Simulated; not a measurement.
# I2O2Br2, PBE: a self-consistent calculation at fixed positions

Program: an electronic-structure code (development build), plane waves with its own PAW datasets. The cell is strained, with displaced atoms. It was generated, and needn't be a real material.

## Input

Lengths are in Å, energies in eV and positions fractional. Keys for the starting density, mixing and convergence are left out.

```yaml
crystal:
  lattice:
    - [3.947124, -0.1073, -0.015997]
    - [-0.095693, 3.489226, -0.042633]
    - [-0.03417, -0.102113, 8.629779]
  atoms:
    - { symbol: I, position: [0.056935, 0.510647, 0.099601] }
    - { symbol: I, position: [0.486434, 0.010214, 0.884702] }
    - { symbol: O, position: [0.031365, 0.023926, 0.990961] }
    - { symbol: O, position: [0.530548, 0.47698, 0.026367] }
    - { symbol: Br, position: [0.023505, 0.005952, 0.329105] }
    - { symbol: Br, position: [0.462657, 0.48474, 0.666705] }
kpoints:
  mp_grid: { grid: [5, 5, 2], shift: [0.5, 0.0, 0.0] }
magnetization:
  spin_polarized: false
scf:
  occupations: { method: fermi_dirac, width: 0.0288 }
  lower_state_search: "off"
hamiltonian:
  pseudopotentials: { kind: paw }
  xc: pbe
basis:
  ecutwfc: 420
```

## Result

- Free energy: -21713.2815 eV per cell, -3618.8802 eV per atom (its zero depends on the PAW datasets)
- Energy extrapolated to zero smearing: -21713.2780 eV per cell
- Valence electrons: 60
- k-points at the start of the run: 26
- Spin: not polarised

Electrons near each atom are the smooth valence density's integral over a sphere (radii in Å: I 1.40, O 0.95, Br 1.40). The spheres may overlap, only waves up to 11 Å⁻¹ are summed, and the values aren't ionic charges.

| Atom | Electrons |
|---|---|
| I 1 | 15.72 |
| I 2 | 15.52 |
| O 3 | 5.93 |
| O 4 | 5.85 |
| Br 5 | 6.18 |
| Br 6 | 6.18 |

Long-wave Fourier components of the smooth valence density, as its integral over the cell times exp(-iG·r), in electrons:

| h k l | d, Å | Re | Im |
|---|---|---|---|
| 0 0 1 | 8.628 | 29.6 | 0.49 |
| 0 0 2 | 4.314 | 10.7 | -0.54 |
| 1 0 0 | 3.943 | -0.60 | -6.84 |
| 1 0 -1 | 3.598 | 1.45 | 15.9 |
| 1 0 1 | 3.574 | -0.98 | -22.4 |
| 0 1 0 | 3.485 | 0.10 | -1.81 |
| 0 1 -1 | 3.259 | -1.45 | -9.64 |
| 0 1 1 | 3.204 | 0.44 | 7.55 |
| 1 0 -2 | 2.923 | 3.98 | 11.4 |
| 1 0 2 | 2.897 | -0.49 | -12.6 |
| 0 0 3 | 2.876 | 4.86 | -2.27 |
| 0 1 -2 | 2.744 | -2.59 | -24.6 |
| 1 -1 0 | 2.685 | -5.36 | -0.20 |
| 0 1 2 | 2.679 | -0.76 | 22.3 |

This state isn't known to be the ground state.
